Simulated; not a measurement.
# Rb, a composed functional: a self-consistent calculation at fixed positions

Program: an electronic-structure code (development build), plane waves with its own PAW datasets. The cell is a known structure type with other elements put in, at an estimated volume. It was generated, and needn't be a real material.

## Input

Lengths are in Å, energies in eV and positions fractional. Keys for the starting density, mixing and convergence are left out.

```yaml
crystal:
  lattice:
    - [-2.790179, 2.790179, 2.790179]
    - [2.790179, -2.790179, 2.790179]
    - [2.790179, 2.790179, -2.790179]
  atoms:
    - { symbol: Rb, position: [0.0, 0.0, 0.0] }
kpoints:
  mp_grid: { grid: [5, 5, 5], shift: [0.0, 0.0, 0.0] }
magnetization:
  spin_polarized: false
scf:
  occupations: { method: gaussian, width: 0.0103 }
  lower_state_search: "off"
hamiltonian:
  pseudopotentials: { kind: paw }
  xc: { exchange: { rpw86: 0.27, slater: 0.73 }, correlation: pbe }
basis:
  ecutwfc: 420
```

## Result

- Free energy: -3175.9010 eV per cell, -3175.9010 eV per atom (its zero depends on the PAW datasets)
- Energy extrapolated to zero smearing: -3175.9005 eV per cell
- Valence electrons: 9
- k-points at the start of the run: 10
- Spin: not polarised

Electrons near each atom are the smooth valence density's integral over a sphere (radii in Å: Rb 1.40). The spheres may overlap, only waves up to 11 Å⁻¹ are summed, and the values aren't ionic charges.

| Atom | Electrons |
|---|---|
| Rb 1 | 7.42 |

Long-wave Fourier components of the smooth valence density, as its integral over the cell times exp(-iG·r), in electrons:

| h k l | d, Å | Re | Im |
|---|---|---|---|
| 1 0 -1 | 3.946 | 5.45 | 0.00 |
| 1 -1 0 | 3.946 | 5.45 | 0.00 |
| 0 0 1 | 3.946 | 5.45 | 0.00 |
| 0 1 0 | 3.946 | 5.45 | 0.00 |
| 0 1 -1 | 3.946 | 5.45 | 0.00 |
| 1 0 0 | 3.946 | 5.45 | 0.00 |
| 1 -1 -1 | 2.790 | 3.78 | 0.00 |
| 1 1 -1 | 2.790 | 3.78 | 0.00 |
| 1 -1 1 | 2.790 | 3.78 | 0.00 |
| 2 0 -1 | 2.278 | 2.61 | 0.00 |
| 2 -1 0 | 2.278 | 2.61 | 0.00 |
| 2 -1 -1 | 2.278 | 2.61 | 0.00 |
| 0 1 1 | 2.278 | 2.61 | 0.00 |
| 0 1 -2 | 2.278 | 2.61 | 0.00 |

This state isn't known to be the ground state.
